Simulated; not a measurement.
# Se4As4Nd4, a composed functional: a self-consistent calculation at fixed positions

Program: an electronic-structure code (development build), plane waves with its own PAW datasets. The cell matches entry 7222850 of the Crystallography Open Database, at 0.985 times its volume per atom.

## Input

Lengths are in Å, energies in eV and positions fractional. Keys for the starting density, mixing and convergence are left out.

```yaml
crystal:
  lattice:
    - [4.01592054, 0.0, 0.0]
    - [0.0, 4.01641808, 0.0]
    - [0.0, 0.0, 17.55808463]
  atoms:
    - { symbol: Se, position: [0.248, 0.7465, 0.18591] }
    - { symbol: Se, position: [0.252, 0.7535, 0.68591] }
    - { symbol: Se, position: [0.752, 0.2535, 0.81409] }
    - { symbol: Se, position: [0.748, 0.2465, 0.31409] }
    - { symbol: As, position: [0.2362, 0.2638, 0.99997] }
    - { symbol: As, position: [0.2638, 0.2362, 0.49997] }
    - { symbol: As, position: [0.7638, 0.7362, 3.0e-05] }
    - { symbol: As, position: [0.7362, 0.7638, 0.50003] }
    - { symbol: Nd, position: [0.2454, 0.7444, 0.35971] }
    - { symbol: Nd, position: [0.2546, 0.7556, 0.85971] }
    - { symbol: Nd, position: [0.7546, 0.2556, 0.64029] }
    - { symbol: Nd, position: [0.7454, 0.2444, 0.14029] }
kpoints:
  mp_grid: { grid: [5, 5, 1], shift: [0.0, 0.0, 0.0] }
magnetization:
  spin_polarized: false
scf:
  occupations: { method: cold, width: 0.164 }
  lower_state_search: "off"
hamiltonian:
  pseudopotentials: { kind: paw }
  xc:
    exchange: { pbe: { weight: 1.0, kappa: 1.088, mu: 0.167 } }
    correlation: pbesol
basis:
  ecutwfc: 420
```

## Result

- Free energy: -70313.1945 eV per cell, -5859.4329 eV per atom (its zero depends on the PAW datasets)
- Energy extrapolated to zero smearing: -70312.9500 eV per cell
- Valence electrons: 180
- k-points at the start of the run: 13
- Spin: not polarised

Electrons near each atom are the smooth valence density's integral over a sphere (radii in Å: Se 1.40, As 1.40, Nd 1.40). The spheres may overlap, only waves up to 11 Å⁻¹ are summed, and the values aren't ionic charges.

| Atom | Electrons |
|---|---|
| Se 1 | 15.11 |
| Se 2 | 15.11 |
| Se 3 | 15.11 |
| Se 4 | 15.11 |
| As 5 | 13.94 |
| As 6 | 13.94 |
| As 7 | 13.94 |
| As 8 | 13.94 |
| Nd 9 | 11.51 |
| Nd 10 | 11.51 |
| Nd 11 | 11.51 |
| Nd 12 | 11.51 |

Long-wave Fourier components of the smooth valence density, as its integral over the cell times exp(-iG·r), in electrons:

| h k l | d, Å | Re | Im |
|---|---|---|---|
| 0 0 2 | 8.779 | 5.05 | 0.00 |
| 0 0 4 | 4.389 | 11.6 | 0.00 |
| 0 1 1 | 3.915 | -3.70 | 0.00 |
| 0 1 -1 | 3.915 | -3.70 | 0.00 |
| 1 0 1 | 3.915 | 3.65 | 0.00 |
| 1 0 -1 | 3.915 | 3.65 | 0.00 |
| 0 1 2 | 3.652 | 3.56 | 0.00 |
| 0 1 -2 | 3.652 | -3.56 | 0.00 |
| 1 0 2 | 3.652 | -3.53 | 0.00 |
| 1 0 -2 | 3.652 | 3.53 | 0.00 |
| 0 1 3 | 3.312 | -3.65 | 0.00 |
| 0 1 -3 | 3.312 | -3.65 | 0.00 |
| 1 0 3 | 3.311 | 3.89 | 0.00 |
| 1 0 -3 | 3.311 | 3.89 | 0.00 |

This state isn't known to be the ground state.
